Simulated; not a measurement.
# O6NiSr2Mo, PBE: a self-consistent calculation at fixed positions

Program: an electronic-structure code (development build), plane waves with its own PAW datasets. The cell is a slab in vacuum. It was generated, and needn't be a real material.

## Input

Lengths are in Å, energies in eV and positions fractional. Keys for the starting density, mixing and convergence are left out.

```yaml
crystal:
  lattice:
    - [5.413837, 0.0, 0.0]
    - [2.457454, 4.866699, 0.0]
    - [0.0, 0.0, 16.769311]
  atoms:
    - { symbol: O, position: [0.356769, 0.798667, 0.106781] }
    - { symbol: O, position: [0.489186, 0.592301, 0.223779] }
    - { symbol: O, position: [0.923316, 0.648948, 0.24706] }
    - { symbol: O, position: [0.849309, 0.868854, 0.102252] }
    - { symbol: O, position: [0.830178, 0.366701, 0.1038] }
    - { symbol: O, position: [0.498482, 0.102372, 0.263798] }
    - { symbol: Ni, position: [0.613997, 0.754989, 0.166623] }
    - { symbol: Sr, position: [0.36083, 0.341691, 0.109683] }
    - { symbol: Sr, position: [0.932318, 0.091473, 0.249698] }
    - { symbol: Mo, position: [0.022322, 0.045478, 0.03134] }
kpoints:
  mp_grid: { grid: [4, 4, 1], shift: [0.0, 0.0, 0.0] }
magnetization:
  spin_polarized: false
scf:
  occupations: { method: fermi_dirac }
  lower_state_search: "off"
hamiltonian:
  pseudopotentials: { kind: paw }
  xc: pbe
basis:
  ecutwfc: 420
```

## Result

- Free energy: -21281.4861 eV per cell, -2128.1486 eV per atom (its zero depends on the PAW datasets)
- Energy extrapolated to zero smearing: -21281.2646 eV per cell
- Valence electrons: 88
- k-points at the start of the run: 10
- Spin: not polarised

Electrons near each atom are the smooth valence density's integral over a sphere (radii in Å: O 0.95, Ni 1.38, Sr 1.40, Mo 1.40). The spheres may overlap, only waves up to 11 Å⁻¹ are summed, and the values aren't ionic charges.

| Atom | Electrons |
|---|---|
| O 1 | 5.74 |
| O 2 | 5.62 |
| O 3 | 5.41 |
| O 4 | 5.58 |
| O 5 | 5.57 |
| O 6 | 5.38 |
| Ni 7 | 19.33 |
| Sr 8 | 8.06 |
| Sr 9 | 8.05 |
| Mo 10 | 12.59 |

Long-wave Fourier components of the smooth valence density, as its integral over the cell times exp(-iG·r), in electrons:

| h k l | d, Å | Re | Im |
|---|---|---|---|
| 0 0 1 | 16.769 | 44.4 | -62.7 |
| 0 0 2 | 8.385 | -16.8 | -46.4 |
| 0 0 3 | 5.590 | -18.5 | -4.94 |
| 0 1 0 | 4.867 | 11.1 | 12.5 |
| 1 0 0 | 4.833 | -3.18 | 13.5 |
| 0 1 1 | 4.674 | 20.3 | 2.01 |
| 0 1 -1 | 4.674 | -5.25 | 8.76 |
| 1 0 1 | 4.644 | 15.6 | 13.1 |
| 1 0 -1 | 4.644 | -10.3 | -5.61 |
| 1 1 0 | 4.627 | 2.65 | -11.6 |
| 1 1 1 | 4.460 | -0.87 | -4.65 |
| 1 1 -1 | 4.460 | 13.7 | -13.2 |
| 0 1 2 | 4.209 | 19.3 | -10.3 |
| 0 1 -2 | 4.209 | -6.97 | -10.2 |

This state isn't known to be the ground state.
